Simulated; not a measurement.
# Zn4Ga2Zr3, a composed functional: a self-consistent calculation at fixed positions

Program: an electronic-structure code (development build), plane waves with its own PAW datasets. The cell is a known structure type with other elements put in, at an estimated volume. It was generated, and needn't be a real material.

## Input

Lengths are in Å, energies in eV and positions fractional. Keys for the starting density, mixing and convergence are left out.

```yaml
crystal:
  lattice:
    - [3.289968, 5.698388, 0.0]
    - [-3.289968, 5.698388, 0.0]
    - [0.0, 0.0, 4.109878]
  atoms:
    - { symbol: Zn, position: [0.0, 0.0, 0.5] }
    - { symbol: Zn, position: [0.249, 0.751, 0.0] }
    - { symbol: Zn, position: [0.751, 0.0, 0.0] }
    - { symbol: Zn, position: [0.0, 0.249, 0.0] }
    - { symbol: Ga, position: [0.3333, 0.3334, 0.0] }
    - { symbol: Ga, position: [0.6667, 0.6666, 0.0] }
    - { symbol: Zr, position: [0.58, 0.42, 0.5] }
    - { symbol: Zr, position: [0.42, 0.0, 0.5] }
    - { symbol: Zr, position: [0.0, 0.58, 0.5] }
kpoints:
  mp_grid: { grid: [3, 3, 5], shift: [0.0, 0.0, 0.5] }
magnetization:
  spin_polarized: false
scf:
  occupations: { method: fermi_dirac }
  lower_state_search: "off"
hamiltonian:
  pseudopotentials: { kind: paw }
  xc:
    exchange: { pbe: { weight: 1.0, kappa: 0.467, mu: 0.2021 } }
    correlation: pbe
basis:
  ecutwfc: 420
```

## Result

- Free energy: -33258.6543 eV per cell, -3695.4060 eV per atom (its zero depends on the PAW datasets)
- Energy extrapolated to zero smearing: -33258.5846 eV per cell
- Valence electrons: 110
- k-points at the start of the run: 12
- Spin: not polarised

Electrons near each atom are the smooth valence density's integral over a sphere (radii in Å: Zn 1.40, Ga 1.40, Zr 1.40). The spheres may overlap, only waves up to 11 Å⁻¹ are summed, and the values aren't ionic charges.

| Atom | Electrons |
|---|---|
| Zn 1 | 11.57 |
| Zn 2 | 11.50 |
| Zn 3 | 11.50 |
| Zn 4 | 11.50 |
| Ga 5 | 12.47 |
| Ga 6 | 12.47 |
| Zr 7 | 10.00 |
| Zr 8 | 10.00 |
| Zr 9 | 10.00 |

Long-wave Fourier components of the smooth valence density, as its integral over the cell times exp(-iG·r), in electrons:

| h k l | d, Å | Re | Im |
|---|---|---|---|
| 0 1 0 | 5.698 | 2.70 | 0.00 |
| 1 1 0 | 5.698 | 2.72 | 0.00 |
| 1 0 0 | 5.698 | 2.72 | 0.00 |
| 0 0 1 | 4.110 | 16.7 | 0.00 |
| 0 1 1 | 3.333 | -4.53 | 0.00 |
| 0 1 -1 | 3.333 | -4.53 | 0.00 |
| 1 0 1 | 3.333 | -4.52 | 0.00 |
| 1 0 -1 | 3.333 | -4.52 | 0.00 |
| 1 1 1 | 3.333 | -4.52 | 0.00 |
| 1 1 -1 | 3.333 | -4.52 | 0.00 |
| 1 2 0 | 3.290 | 11.4 | 5.87 |
| 1 -1 0 | 3.290 | 11.4 | 5.87 |
| 2 1 0 | 3.290 | 11.4 | -5.87 |
| 0 2 0 | 2.849 | 2.50 | 0.00 |

This state isn't known to be the ground state.
